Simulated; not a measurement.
# Rb2Pa2F12, r2SCAN: a self-consistent calculation at fixed positions

Program: an electronic-structure code (development build), plane waves with its own PAW datasets. The cell matches entry 1008938 of the Crystallography Open Database, at 1.037 times its volume per atom.

## Input

Lengths are in Å, energies in eV and positions fractional. Keys for the starting density, mixing and convergence are left out.

```yaml
crystal:
  lattice:
    - [4.0733252, 6.08597287, 0.0]
    - [4.0733252, -6.08597287, 0.0]
    - [0.0, 0.0, -5.9324191]
  atoms:
    - { symbol: Rb, position: [0.25, 0.75, 0.5468] }
    - { symbol: Rb, position: [0.75, 0.25, 0.4532] }
    - { symbol: Pa, position: [0.5, 0.0, 0.0] }
    - { symbol: Pa, position: [0.0, 0.5, 0.0] }
    - { symbol: F, position: [0.4294, 0.5706, 0.8541] }
    - { symbol: F, position: [0.0706, 0.9294, 0.8541] }
    - { symbol: F, position: [0.5706, 0.4294, 0.1459] }
    - { symbol: F, position: [0.9294, 0.0706, 0.1459] }
    - { symbol: F, position: [0.6855, 0.9263, 0.7524] }
    - { symbol: F, position: [0.8145, 0.5737, 0.7524] }
    - { symbol: F, position: [0.9263, 0.6855, 0.2476] }
    - { symbol: F, position: [0.5737, 0.8145, 0.2476] }
    - { symbol: F, position: [0.3145, 0.0737, 0.2476] }
    - { symbol: F, position: [0.1855, 0.4263, 0.2476] }
    - { symbol: F, position: [0.0737, 0.3145, 0.7524] }
    - { symbol: F, position: [0.4263, 0.1855, 0.7524] }
kpoints:
  mp_grid: { grid: [3, 3, 3], shift: [0.0, 0.0, 0.0] }
magnetization:
  spin_polarized: false
scf:
  occupations: { method: fermi_dirac }
  lower_state_search: "off"
hamiltonian:
  pseudopotentials: { kind: paw }
  xc: r2scan
basis:
  ecutwfc: 500
```

## Result

- Free energy: -43597.0456 eV per cell, -2724.8153 eV per atom (its zero depends on the PAW datasets)
- Energy extrapolated to zero smearing: -43596.9963 eV per cell
- Valence electrons: 128
- k-points at the start of the run: 8
- Spin: not polarised

Electrons near each atom are the smooth valence density's integral over a sphere (radii in Å: Rb 1.40, Pa 1.40, F 0.96). The spheres may overlap, only waves up to 11 Å⁻¹ are summed, and the values aren't ionic charges.

| Atom | Electrons |
|---|---|
| Rb 1 | 7.49 |
| Rb 2 | 7.49 |
| Pa 3 | 9.51 |
| Pa 4 | 9.51 |
| F 5 | 6.56 |
| F 6 | 6.56 |
| F 7 | 6.56 |
| F 8 | 6.56 |
| F 9 | 6.65 |
| F 10 | 6.65 |
| F 11 | 6.65 |
| F 12 | 6.65 |
| F 13 | 6.65 |
| F 14 | 6.65 |
| F 15 | 6.65 |
| F 16 | 6.65 |

Long-wave Fourier components of the smooth valence density, as the integral over the cell of the density times exp(-iG·r), in electrons:

| h k l | d, Å | Re | Im |
|---|---|---|---|
| 1 -1 0 | 6.086 | -12.2 | 0.00 |
| 0 0 1 | 5.932 | 22.2 | 0.00 |
| 0 1 1 | 4.462 | -0.32 | 0.00 |
| 0 1 -1 | 4.462 | 0.32 | 0.00 |
| 1 0 1 | 4.462 | 0.32 | 0.00 |
| 1 0 -1 | 4.462 | -0.32 | 0.00 |
| 1 -1 1 | 4.248 | 6.62 | 0.00 |
| 1 -1 -1 | 4.248 | 6.62 | 0.00 |
| 1 1 0 | 4.073 | -15.3 | 0.00 |
| 0 2 0 | 3.385 | 14.4 | 0.00 |
| 2 0 0 | 3.385 | 14.4 | 0.00 |
| 1 1 1 | 3.358 | -6.59 | 0.00 |
| 1 1 -1 | 3.358 | -6.59 | 0.00 |
| 1 -2 1 | 3.098 | 3.16 | 0.00 |

This state isn't known to be the ground state.
